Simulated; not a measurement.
# Gd2PtGe4Al6, r2SCAN: a self-consistent calculation at fixed positions

Program: an electronic-structure code (development build), plane waves with its own PAW datasets. The cell is a known structure type with other elements put in, then strained and with its atoms displaced. It was generated, and needn't be a real material.

## Input

Lengths are in Å, energies in eV and positions fractional. Keys for the starting density, mixing and convergence are left out.

```yaml
crystal:
  lattice:
    - [4.311046, 0.082637, 0.096538]
    - [-2.083957, 3.502684, -0.038474]
    - [-1.737007, 1.18625, 16.922786]
  atoms:
    - { symbol: Gd, position: [0.414597, 0.558256, 0.302923] }
    - { symbol: Gd, position: [0.595923, 0.437325, 0.693003] }
    - { symbol: Pt, position: [0.97971, 0.963417, 0.002474] }
    - { symbol: Ge, position: [0.151643, 0.862564, 0.404971] }
    - { symbol: Ge, position: [0.870784, 0.146338, 0.602344] }
    - { symbol: Ge, position: [0.701273, 0.281089, 0.20211] }
    - { symbol: Ge, position: [0.252993, 0.728779, 0.798193] }
    - { symbol: Al, position: [0.799621, 0.168296, 0.443338] }
    - { symbol: Al, position: [0.190211, 0.835359, 0.557089] }
    - { symbol: Al, position: [0.687591, 0.319827, 0.044997] }
    - { symbol: Al, position: [0.327265, 0.678551, 0.963428] }
    - { symbol: Al, position: [0.060056, 0.948251, 0.151721] }
    - { symbol: Al, position: [0.959366, 0.018206, 0.855286] }
kpoints:
  mp_grid: { grid: [5, 5, 1], shift: [0.5, 0.0, 0.0] }
magnetization:
  spin_polarized: false
scf:
  occupations: { method: fermi_dirac }
  lower_state_search: standard
hamiltonian:
  pseudopotentials: { kind: paw }
  xc: r2scan
basis:
  ecutwfc: 500
```

## Result

- Free energy: -51674.9967 eV per cell, -3974.9997 eV per atom (its zero depends on the PAW datasets)
- Energy extrapolated to zero smearing: -51674.8663 eV per cell
- Valence electrons: 128
- k-points at the start of the run: 13
- Spin: not polarised

Electrons near each atom are the smooth valence density's integral over a sphere (radii in Å: Gd 1.40, Pt 1.40, Ge 1.40, Al 1.40). The spheres may overlap, only waves up to 11 Å⁻¹ are summed, and the values aren't ionic charges.

| Atom | Electrons |
|---|---|
| Gd 1 | 15.89 |
| Gd 2 | 15.92 |
| Pt 3 | 17.49 |
| Ge 4 | 13.32 |
| Ge 5 | 13.32 |
| Ge 6 | 13.25 |
| Ge 7 | 13.15 |
| Al 8 | 2.12 |
| Al 9 | 2.15 |
| Al 10 | 2.40 |
| Al 11 | 2.30 |
| Al 12 | 2.15 |
| Al 13 | 2.13 |

Long-wave Fourier components of the smooth valence density, as its integral over the cell times exp(-iG·r), in electrons:

| h k l | d, Å | Re | Im |
|---|---|---|---|
| 0 0 1 | 16.955 | -4.88 | -0.12 |
| 0 0 2 | 8.477 | -15.4 | -1.70 |
| 0 0 3 | 5.652 | 26.3 | -0.14 |
| 0 0 4 | 4.239 | 8.61 | 1.05 |
| 1 0 0 | 3.746 | 4.12 | 0.85 |
| 1 0 -1 | 3.683 | 8.42 | -2.14 |
| 1 0 1 | 3.634 | 5.84 | 6.27 |
| 1 -1 0 | 3.599 | 1.41 | -5.59 |
| 1 -1 -1 | 3.598 | 7.20 | -0.11 |
| 0 1 0 | 3.532 | 1.69 | 2.44 |
| 0 1 1 | 3.510 | 4.47 | 3.97 |
| 1 0 -2 | 3.467 | -0.55 | 0.51 |
| 1 -1 1 | 3.447 | 5.07 | -3.40 |
| 1 -1 -2 | 3.446 | 13.1 | 2.45 |

This state isn't known to be the ground state.
